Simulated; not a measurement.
# Sb4Ir2S4, a composed functional +U: a self-consistent calculation at fixed positions

Program: an electronic-structure code (development build), plane waves with its own PAW datasets. The cell is a known structure type with other elements put in, at an estimated volume. It was generated, and needn't be a real material.

## Input

Lengths are in Å, energies in eV and positions fractional. Keys for the starting density, mixing and convergence are left out.

```yaml
crystal:
  lattice:
    - [0.0, 3.82994237, 0.0]
    - [5.19978315, -1.91497119, 0.0]
    - [-0.04562313, 1.91497119, -10.92838617]
  atoms:
    - { symbol: Sb, position: [0.9548, 0.7341, 0.8245] }
    - { symbol: Sb, position: [0.0452, 0.2659, 0.1755] }
    - { symbol: Sb, position: [0.8119, 0.2259, 0.6021] }
    - { symbol: Sb, position: [0.1881, 0.7741, 0.3979] }
    - { symbol: Ir, position: [0.3942, 0.7728, 0.9844] }
    - { symbol: Ir, position: [0.6058, 0.2272, 0.0156] }
    - { symbol: S, position: [0.2114, 0.1852, 0.7624] }
    - { symbol: S, position: [0.7886, 0.8148, 0.2376] }
    - { symbol: S, position: [0.5937, 0.779, 0.5916] }
    - { symbol: S, position: [0.4063, 0.221, 0.4084] }
kpoints:
  mp_grid: { grid: [5, 4, 2], shift: [0.0, 0.0, 0.5] }
magnetization:
  spin_polarized: false
scf:
  occupations: { method: gaussian, width: 0.081 }
  lower_state_search: "off"
hamiltonian:
  pseudopotentials: { kind: paw }
  xc:
    exchange: { pbe: { weight: 1.0, kappa: 0.532, mu: 0.1191 } }
    correlation: { pbe: { weight: 1.0, beta: 0.0356 } }
  hubbard:
    projectors: all-electron-ortho-atomic
    sites: [{ species: Ir, l: d, u: 3.04, j: 0.81 }]
basis:
  ecutwfc: 420
```

## Result

- Free energy: -52758.4383 eV per cell, -5275.8438 eV per atom (its zero depends on the PAW datasets)
- Energy extrapolated to zero smearing: -52758.4350 eV per cell
- Valence electrons: 118
- k-points at the start of the run: 20
- Spin: not polarised

Electrons near each atom are the smooth valence density's integral over a sphere (radii in Å: Sb 1.40, Ir 1.40, S 1.32). The spheres may overlap, only waves up to 11 Å⁻¹ are summed, and the values aren't ionic charges.

| Atom | Electrons |
|---|---|
| Sb 1 | 13.15 |
| Sb 2 | 13.15 |
| Sb 3 | 13.11 |
| Sb 4 | 13.11 |
| Ir 5 | 15.99 |
| Ir 6 | 15.99 |
| S 7 | 5.34 |
| S 8 | 5.34 |
| S 9 | 5.37 |
| S 10 | 5.37 |

Eigenvalues of the Hubbard occupation matrices (for one spin):

- Ir 5 5d: 0.70 0.75 0.84 0.88 0.92
- Ir 6 5d: 0.70 0.75 0.84 0.88 0.92

Long-wave Fourier components of the smooth valence density, as its integral over the cell times exp(-iG·r), in electrons:

| h k l | d, Å | Re | Im |
|---|---|---|---|
| 0 0 1 | 10.928 | 13.9 | 0.00 |
| 0 0 2 | 5.464 | 15.1 | 0.00 |
| 0 1 0 | 5.200 | 10.5 | 0.00 |
| 0 1 -1 | 4.703 | 5.48 | 0.00 |
| 0 1 1 | 4.688 | -7.48 | 0.00 |
| 0 1 -2 | 3.775 | 36.9 | 0.00 |
| 0 1 2 | 3.759 | -30.2 | 0.00 |
| 0 0 3 | 3.643 | 8.79 | 0.00 |
| 1 0 0 | 3.547 | 4.72 | 0.00 |
| 1 -1 1 | 3.547 | 4.73 | 0.00 |
| 1 0 1 | 3.546 | -21.0 | 0.00 |
| 1 -1 0 | 3.546 | -21.0 | 0.00 |
| 1 0 -1 | 3.225 | -0.41 | 0.00 |
| 1 -1 2 | 3.225 | -0.41 | 0.00 |

This state isn't known to be the ground state.
